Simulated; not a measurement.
# Zn2Ag2, r2SCAN: a self-consistent calculation at fixed positions

Program: an electronic-structure code (development build), plane waves with its own PAW datasets. The cell is a slab in vacuum. It was generated, and needn't be a real material.

## Input

Lengths are in Å, energies in eV and positions fractional. Keys for the starting density, mixing and convergence are left out.

```yaml
crystal:
  lattice:
    - [3.14305, 0.0, 0.0]
    - [-0.037436, -3.086643, 0.0]
    - [0.0, 0.0, 15.933159]
  atoms:
    - { symbol: Zn, position: [0.53237, 0.520679, 0.053135] }
    - { symbol: Zn, position: [0.389727, 0.482529, 0.235636] }
    - { symbol: Ag, position: [0.909493, 0.031901, 0.138779] }
    - { symbol: Ag, position: [0.004512, 0.935354, 0.337392] }
kpoints:
  mp_grid: { grid: [6, 6, 1], shift: [0.5, 0.0, 0.0] }
magnetization:
  spin_polarized: false
scf:
  occupations: { method: fermi_dirac }
  lower_state_search: "off"
hamiltonian:
  pseudopotentials: { kind: paw }
  xc: r2scan
basis:
  ecutwfc: 500
```

## Result

- Free energy: -21857.4717 eV per cell, -5464.3679 eV per atom (its zero depends on the PAW datasets)
- Energy extrapolated to zero smearing: -21857.4498 eV per cell
- Valence electrons: 62
- k-points at the start of the run: 18
- Spin: not polarised

Electrons near each atom are the smooth valence density's integral over a sphere (radii in Å: Zn 1.40, Ag 1.40). The spheres may overlap, only waves up to 11 Å⁻¹ are summed, and the values aren't ionic charges.

| Atom | Electrons |
|---|---|
| Zn 1 | 11.29 |
| Zn 2 | 11.38 |
| Ag 3 | 18.34 |
| Ag 4 | 18.04 |

Long-wave Fourier components of the smooth valence density, as its integral over the cell times exp(-iG·r), in electrons:

| h k l | d, Å | Re | Im |
|---|---|---|---|
| 0 0 1 | 15.933 | 14.5 | -45.9 |
| 0 0 2 | 7.967 | -13.4 | -10.7 |
| 0 0 3 | 5.311 | 5.05 | -8.25 |
| 0 0 4 | 3.983 | -11.5 | -13.1 |
| 0 0 5 | 3.187 | -6.82 | 7.96 |
| 1 0 0 | 3.143 | 8.94 | 2.87 |
| 0 1 0 | 3.087 | 7.49 | 2.68 |
| 1 0 1 | 3.083 | -8.05 | -4.11 |
| 1 0 -1 | 3.083 | -8.24 | 15.8 |
| 0 1 1 | 3.030 | -4.88 | -11.6 |
| 0 1 -1 | 3.030 | -8.44 | 5.02 |
| 1 0 2 | 2.924 | -0.49 | 12.5 |
| 1 0 -2 | 2.924 | -14.5 | -1.34 |
| 0 1 2 | 2.878 | -11.7 | 4.63 |

This state isn't known to be the ground state.
